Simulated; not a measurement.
# Ge4Ni2Tb2, r2SCAN +U: a self-consistent calculation at fixed positions

Program: an electronic-structure code (development build), plane waves with its own PAW datasets. The cell matches entry 1539635 of the Crystallography Open Database, at 1.050 times its volume per atom.

## Input

Lengths are in Å, energies in eV and positions fractional. Keys for the starting density, mixing and convergence are left out.

```yaml
crystal:
  lattice:
    - [2.09243461, 8.33264576, 0.0]
    - [2.09243461, -8.33264576, 0.0]
    - [0.0, 0.0, -4.10661888]
  atoms:
    - { symbol: Ge, position: [0.4508, 0.5492, 0.75] }
    - { symbol: Ge, position: [0.5492, 0.4508, 0.25] }
    - { symbol: Ge, position: [0.7482, 0.2518, 0.75] }
    - { symbol: Ge, position: [0.2518, 0.7482, 0.25] }
    - { symbol: Ni, position: [0.3167, 0.6833, 0.75], spin: 2.0 }
    - { symbol: Ni, position: [0.6833, 0.3167, 0.25], spin: -2.0 }
    - { symbol: Tb, position: [0.105, 0.895, 0.75], spin: 6.0 }
    - { symbol: Tb, position: [0.895, 0.105, 0.25], spin: -6.0 }
kpoints:
  mp_grid: { grid: [5, 5, 5], shift: [0.0, 0.0, 0.5] }
magnetization:
  spin_polarized: true
scf:
  occupations: { method: cold, width: 0.1167 }
hamiltonian:
  pseudopotentials: { kind: paw }
  xc: r2scan
  hubbard:
    projectors: all-electron-ortho-atomic
    sites:
      - { species: Ni, l: d, u: 5.38, j: 0.64 }
      - { species: Tb, l: f, u: 7.39, j: 0.76 }
basis:
  ecutwfc: 500
```

## Result

- Free energy: -48817.0247 eV per cell, -6102.1281 eV per atom (its zero depends on the PAW datasets)
- Energy extrapolated to zero smearing: -48817.0219 eV per cell
- Valence electrons: 130
- k-points at the start of the run: 63 (the crystal's symmetry wasn't imposed)
- Spin: collinear
- Total spin moment of the cell: about 0.0 μB

Electrons near each atom are the smooth valence density's integral over a sphere (radii in Å: Ge 1.40, Ni 1.38, Tb 1.40). The spheres may overlap, only waves up to 11 Å⁻¹ are summed, and the values aren't ionic charges. The spin moments are the program's own, from other spheres that don't overlap.

| Atom | Electrons | Spin moment, μB |
|---|---|---|
| Ge 1 | 13.18 | 0.01 |
| Ge 2 | 13.18 | -0.01 |
| Ge 3 | 13.24 | 0.00 |
| Ge 4 | 13.24 | 0.00 |
| Ni 5 | 18.24 | -0.04 |
| Ni 6 | 18.24 | 0.04 |
| Tb 7 | 16.70 | 6.13 |
| Tb 8 | 16.70 | -6.13 |

Long-wave Fourier components of the smooth valence density, as its integral over the cell times exp(-iG·r), in electrons:

| h k l | d, Å | Re | Im |
|---|---|---|---|
| 1 -1 0 | 8.333 | -19.3 | 0.00 |
| 2 -2 0 | 4.166 | 1.92 | 0.00 |
| 0 1 0 | 4.059 | -12.1 | 0.00 |
| 1 0 0 | 4.059 | -12.1 | 0.00 |
| 1 -1 1 | 3.684 | -8.82 | 0.00 |
| 1 -1 -1 | 3.684 | 8.82 | 0.00 |
| 1 -2 0 | 3.342 | 6.05 | 0.00 |
| 2 -1 0 | 3.342 | 6.05 | 0.00 |
| 2 -2 1 | 2.925 | 18.8 | 0.00 |
| 2 -2 -1 | 2.925 | -18.8 | 0.00 |
| 0 1 1 | 2.887 | -25.0 | 0.01 |
| 0 1 -1 | 2.887 | 25.0 | 0.01 |
| 1 0 1 | 2.887 | 25.0 | 0.01 |
| 1 0 -1 | 2.887 | -25.0 | 0.01 |

This state isn't known to be the ground state. An open f shell has many self-consistent states, and a run often ends in a higher one.
